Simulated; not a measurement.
# La3Si6Co6, PBE: a self-consistent calculation at fixed positions

Program: an electronic-structure code (development build), plane waves with its own PAW datasets. The cell is a slab in vacuum. It was generated, and needn't be a real material.

## Input

Lengths are in Å, energies in eV and positions fractional. Keys for the starting density, mixing and convergence are left out.

```yaml
crystal:
  lattice:
    - [5.982657, 0.0, 0.0]
    - [-1.331876, -3.763275, 0.0]
    - [0.0, 0.0, 20.338489]
  atoms:
    - { symbol: La, position: [0.084268, 0.026994, 0.05316] }
    - { symbol: La, position: [0.372448, 0.170791, 0.233566] }
    - { symbol: La, position: [0.67069, 0.306163, 0.411671] }
    - { symbol: Si, position: [0.421616, 0.707767, 0.12544] }
    - { symbol: Si, position: [0.723078, 0.832186, 0.300295] }
    - { symbol: Si, position: [0.00452, 0.967463, 0.478963] }
    - { symbol: Si, position: [0.028627, 0.495234, 0.16635] }
    - { symbol: Si, position: [0.31574, 0.609357, 0.344603] }
    - { symbol: Si, position: [0.602754, 0.772527, 0.521248] }
    - { symbol: Co, position: [0.661127, 0.319351, 0.10053] }
    - { symbol: Co, position: [0.936547, 0.440849, 0.277999] }
    - { symbol: Co, position: [0.231224, 0.567884, 0.45469] }
    - { symbol: Co, position: [0.516463, 0.761406, 0.008946] }
    - { symbol: Co, position: [0.785474, 0.87593, 0.188457] }
    - { symbol: Co, position: [0.081614, 0.018944, 0.367847] }
kpoints:
  mp_grid: { grid: [3, 5, 1], shift: [0.0, 0.5, 0.0] }
magnetization:
  spin_polarized: false
scf:
  occupations: { method: fermi_dirac }
  lower_state_search: "off"
hamiltonian:
  pseudopotentials: { kind: paw }
  xc: pbe
basis:
  ecutwfc: 420
```

## Result

- Free energy: -53324.0388 eV per cell, -3554.9359 eV per atom (its zero depends on the PAW datasets)
- Energy extrapolated to zero smearing: -53323.7606 eV per cell
- Valence electrons: 159
- k-points at the start of the run: 8
- Spin: not polarised

Electrons near each atom are the smooth valence density's integral over a sphere (radii in Å: La 1.40, Si 1.40, Co 1.39). The spheres may overlap, only waves up to 11 Å⁻¹ are summed, and the values aren't ionic charges.

| Atom | Electrons |
|---|---|
| La 1 | 8.20 |
| La 2 | 8.33 |
| La 3 | 8.32 |
| Si 4 | 3.64 |
| Si 5 | 3.69 |
| Si 6 | 3.41 |
| Si 7 | 3.67 |
| Si 8 | 3.64 |
| Si 9 | 3.05 |
| Co 10 | 16.52 |
| Co 11 | 16.77 |
| Co 12 | 16.68 |
| Co 13 | 16.17 |
| Co 14 | 16.76 |
| Co 15 | 16.78 |

Long-wave Fourier components of the smooth valence density, as its integral over the cell times exp(-iG·r), in electrons:

| h k l | d, Å | Re | Im |
|---|---|---|---|
| 0 0 1 | 20.338 | 1.95 | -93.2 |
| 0 0 2 | 10.169 | 9.78 | 1.22 |
| 0 0 3 | 6.779 | 3.53 | -28.2 |
| 1 0 0 | 5.640 | 6.08 | 10.1 |
| 1 0 1 | 5.435 | -11.8 | 7.71 |
| 1 0 -1 | 5.435 | -38.6 | 40.9 |
| 0 0 4 | 5.085 | 9.06 | 3.84 |
| 1 0 2 | 4.932 | 2.23 | 2.92 |
| 1 0 -2 | 4.932 | -50.6 | -36.9 |
| 1 0 3 | 4.336 | -6.78 | -1.22 |
| 1 0 -3 | 4.336 | 12.0 | -16.4 |
| 0 0 5 | 4.068 | 9.49 | -18.4 |
| 1 0 4 | 3.776 | -3.75 | -9.52 |
| 1 0 -4 | 3.776 | -13.1 | -3.49 |

This state isn't known to be the ground state.
